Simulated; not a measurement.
# Pd2P2Se, PBE: a self-consistent calculation at fixed positions

Program: an electronic-structure code (development build), plane waves with its own PAW datasets. The cell is a known structure type with other elements put in, then strained and with its atoms displaced. It was generated, and needn't be a real material.

## Input

Lengths are in Å, energies in eV and positions fractional. Keys for the starting density, mixing and convergence are left out.

```yaml
crystal:
  lattice:
    - [0.006956, 4.163507, 0.112643]
    - [4.253626, 0.006956, -0.048497]
    - [2.187742, 1.951793, -4.863899]
  atoms:
    - { symbol: Pd, position: [0.765408, 0.258445, 0.492911] }
    - { symbol: Pd, position: [0.256154, 0.756062, 0.500888] }
    - { symbol: P, position: [0.382328, 0.382621, 0.244058] }
    - { symbol: P, position: [0.614756, 0.627422, 0.753012] }
    - { symbol: Se, position: [0.016854, 0.001285, 0.994653] }
kpoints:
  mp_grid: { grid: [5, 5, 4], shift: [0.0, 0.0, 0.5] }
magnetization:
  spin_polarized: false
scf:
  occupations: { method: fermi_dirac }
  lower_state_search: "off"
hamiltonian:
  pseudopotentials: { kind: paw }
  xc: pbe
basis:
  ecutwfc: 420
```

## Result

- Free energy: -20926.1019 eV per cell, -4185.2204 eV per atom (its zero depends on the PAW datasets)
- Energy extrapolated to zero smearing: -20926.0439 eV per cell
- Valence electrons: 62
- k-points at the start of the run: 50
- Spin: not polarised

Electrons near each atom are the smooth valence density's integral over a sphere (radii in Å: Pd 1.40, P 1.39, Se 1.40). The spheres may overlap, only waves up to 11 Å⁻¹ are summed, and the values aren't ionic charges.

| Atom | Electrons |
|---|---|
| Pd 1 | 17.41 |
| Pd 2 | 17.43 |
| P 3 | 4.62 |
| P 4 | 4.62 |
| Se 5 | 14.70 |

Long-wave Fourier components of the smooth valence density, as its integral over the cell times exp(-iG·r), in electrons:

| h k l | d, Å | Re | Im |
|---|---|---|---|
| 0 0 1 | 4.890 | -16.3 | -0.13 |
| 0 1 1 | 3.934 | 8.22 | 0.42 |
| 1 0 0 | 3.904 | 9.26 | -1.40 |
| 0 1 0 | 3.867 | 8.49 | 0.03 |
| 1 0 1 | 3.754 | 8.71 | -0.94 |
| 1 1 1 | 2.980 | -8.95 | 1.27 |
| 1 -1 0 | 2.967 | -9.05 | -0.39 |
| 1 0 -1 | 2.636 | 10.3 | -1.28 |
| 0 1 2 | 2.617 | 12.4 | 0.56 |
| 1 -1 -1 | 2.601 | 30.2 | -2.14 |
| 1 1 0 | 2.571 | 29.8 | -3.40 |
| 0 1 -1 | 2.559 | 11.9 | -0.51 |
| 1 1 2 | 2.519 | 29.2 | -1.93 |
| 1 0 2 | 2.501 | 10.5 | -0.32 |

This state isn't known to be the ground state.
